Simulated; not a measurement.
# Ce2Pd6B2, r2SCAN +U: a self-consistent calculation at fixed positions

Program: an electronic-structure code (development build), plane waves with its own PAW datasets. The cell matches entry 1511029 of the Crystallography Open Database, at 1.045 times its volume per atom.

## Input

Lengths are in Å, energies in eV and positions fractional. Keys for the starting density, mixing and convergence are left out.

```yaml
crystal:
  lattice:
    - [4.26732674, 0.0, 0.0]
    - [0.0, 8.53465348, 0.0]
    - [0.0, 0.0, 4.26732674]
  atoms:
    - { symbol: Ce, position: [0.0, 0.0, 0.0] }
    - { symbol: Ce, position: [0.0, 0.5, 0.0] }
    - { symbol: Pd, position: [0.0, 0.25, 0.5] }
    - { symbol: Pd, position: [0.0, 0.75, 0.5] }
    - { symbol: Pd, position: [0.5, 0.0, 0.5] }
    - { symbol: Pd, position: [0.5, 0.5, 0.5] }
    - { symbol: Pd, position: [0.5, 0.25, 0.0] }
    - { symbol: Pd, position: [0.5, 0.75, 0.0] }
    - { symbol: B, position: [0.5, 0.25, 0.5] }
    - { symbol: B, position: [0.5, 0.75, 0.5] }
kpoints:
  mp_grid: { grid: [4, 2, 4], shift: [0.0, 0.5, 0.0] }
magnetization:
  spin_polarized: true
scf:
  occupations: { method: fermi_dirac, width: 0.1417 }
hamiltonian:
  pseudopotentials: { kind: paw }
  xc: r2scan
  hubbard:
    projectors: all-electron-ortho-atomic
    sites: [{ species: Ce, l: f, u_eff: 3.83 }]
basis:
  ecutwfc: 500
```

## Result

- Free energy: -55411.4048 eV per cell, -5541.1405 eV per atom (its zero depends on the PAW datasets)
- Energy extrapolated to zero smearing: -55411.1741 eV per cell
- Valence electrons: 138
- k-points at the start of the run: 6
- Spin: collinear
- Total spin moment of the cell: about 2.1 μB

Electrons near each atom are the smooth valence density's integral over a sphere (radii in Å: Ce 1.40, Pd 1.40, B 1.15). The spheres may overlap, only waves up to 11 Å⁻¹ are summed, and the values aren't ionic charges. The spin moments are the program's own, from other spheres that don't overlap.

| Atom | Electrons | Spin moment, μB |
|---|---|---|
| Ce 1 | 9.39 | 0.99 |
| Ce 2 | 9.39 | 0.99 |
| Pd 3 | 17.62 | 0.00 |
| Pd 4 | 17.62 | 0.00 |
| Pd 5 | 17.62 | 0.00 |
| Pd 6 | 17.62 | 0.00 |
| Pd 7 | 17.62 | 0.00 |
| Pd 8 | 17.62 | 0.00 |
| B 9 | 3.16 | 0.00 |
| B 10 | 3.16 | 0.00 |

Long-wave Fourier components of the smooth valence density, as its integral over the cell times exp(-iG·r), in electrons:

| h k l | d, Å | Re | Im |
|---|---|---|---|
| 0 0 1 | 4.267 | -18.5 | 0.00 |
| 0 2 0 | 4.267 | -18.5 | 0.00 |
| 1 0 0 | 4.267 | -18.5 | 0.00 |
| 0 2 1 | 3.018 | -11.6 | 0.00 |
| 0 2 -1 | 3.018 | -11.6 | 0.00 |
| 1 0 1 | 3.018 | -11.6 | 0.00 |
| 1 0 -1 | 3.018 | -11.6 | 0.00 |
| 1 2 0 | 3.018 | -11.6 | 0.00 |
| 1 -2 0 | 3.018 | -11.6 | 0.00 |
| 1 2 1 | 2.464 | 62.4 | 0.00 |
| 1 2 -1 | 2.464 | 62.4 | 0.00 |
| 1 -2 1 | 2.464 | 62.4 | 0.00 |
| 1 -2 -1 | 2.464 | 62.4 | 0.00 |
| 0 0 2 | 2.134 | 53.8 | 0.00 |

This state isn't known to be the ground state. An open f shell has many self-consistent states, and a run often ends in a higher one.
